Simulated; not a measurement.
# Cu4S8Yb4, PBE: a self-consistent calculation at fixed positions

Program: an electronic-structure code (development build), plane waves with its own PAW datasets. The cell is strained, with displaced atoms. It was generated, and needn't be a real material.

## Input

Lengths are in Å, energies in eV and positions fractional. Keys for the starting density, mixing and convergence are left out.

```yaml
crystal:
  lattice:
    - [13.521905, 0.022884, 0.073139]
    - [0.006801, 4.056929, 0.002577]
    - [0.034604, 0.004103, 6.333989]
  atoms:
    - { symbol: Cu, position: [0.445548, 0.261269, 0.388065] }
    - { symbol: Cu, position: [0.054242, 0.743639, 0.890717] }
    - { symbol: Cu, position: [0.947017, 0.247167, 0.108372] }
    - { symbol: Cu, position: [0.558759, 0.765718, 0.618111] }
    - { symbol: S, position: [0.287126, 0.235832, 0.229013] }
    - { symbol: S, position: [0.206021, 0.741711, 0.733557] }
    - { symbol: S, position: [0.794773, 0.244948, 0.280366] }
    - { symbol: S, position: [0.704008, 0.743093, 0.77829] }
    - { symbol: Yb, position: [0.131706, 0.25102, 0.495686] }
    - { symbol: Yb, position: [0.366259, 0.751159, 0.991037] }
    - { symbol: Yb, position: [0.630213, 0.26616, 0.99641] }
    - { symbol: Yb, position: [0.864043, 0.746537, 0.509348] }
    - { symbol: S, position: [0.461016, 0.256017, 0.763064] }
    - { symbol: S, position: [0.037101, 0.744583, 0.267794] }
    - { symbol: S, position: [0.959283, 0.235352, 0.739125] }
    - { symbol: S, position: [0.540596, 0.755481, 0.241505] }
kpoints:
  mp_grid: { grid: [2, 5, 3], shift: [0.0, 0.5, 0.0] }
magnetization:
  spin_polarized: false
scf:
  occupations: { method: fermi_dirac }
  lower_state_search: "off"
hamiltonian:
  pseudopotentials: { kind: paw }
  xc: pbe
basis:
  ecutwfc: 420
```

## Result

- Free energy: -88915.7469 eV per cell, -5557.2342 eV per atom (its zero depends on the PAW datasets)
- Energy extrapolated to zero smearing: -88915.3232 eV per cell
- Valence electrons: 220
- k-points at the start of the run: 16
- Spin: not polarised

Electrons near each atom are the smooth valence density's integral over a sphere (radii in Å: Cu 1.40, S 1.32, Yb 1.40). The spheres may overlap, only waves up to 11 Å⁻¹ are summed, and the values aren't ionic charges.

| Atom | Electrons |
|---|---|
| Cu 1 | 18.35 |
| Cu 2 | 18.42 |
| Cu 3 | 18.41 |
| Cu 4 | 18.47 |
| S 5 | 5.37 |
| S 6 | 5.39 |
| S 7 | 5.38 |
| S 8 | 5.46 |
| Yb 9 | 22.00 |
| Yb 10 | 21.98 |
| Yb 11 | 22.03 |
| Yb 12 | 22.00 |
| S 13 | 5.41 |
| S 14 | 5.38 |
| S 15 | 5.38 |
| S 16 | 5.37 |

Long-wave Fourier components of the smooth valence density, as its integral over the cell times exp(-iG·r), in electrons:

| h k l | d, Å | Re | Im |
|---|---|---|---|
| 1 0 0 | 13.521 | 0.05 | 0.49 |
| 2 0 0 | 6.761 | 46.5 | -1.51 |
| 0 0 1 | 6.334 | 0.76 | 2.99 |
| 1 0 1 | 5.760 | -10.2 | -2.39 |
| 1 0 -1 | 5.712 | -7.10 | 0.19 |
| 2 0 1 | 4.647 | 28.1 | -0.27 |
| 2 0 -1 | 4.597 | -24.1 | 0.05 |
| 3 0 0 | 4.507 | 0.56 | 1.08 |
| 0 1 0 | 4.057 | -1.92 | 0.06 |
| 1 1 0 | 3.889 | -0.67 | -0.62 |
| 1 -1 0 | 3.882 | 1.25 | -0.26 |
| 3 0 1 | 3.691 | 81.8 | 3.34 |
| 3 0 -1 | 3.654 | 84.6 | 0.93 |
| 2 1 0 | 3.484 | -17.8 | -1.30 |

This state isn't known to be the ground state.
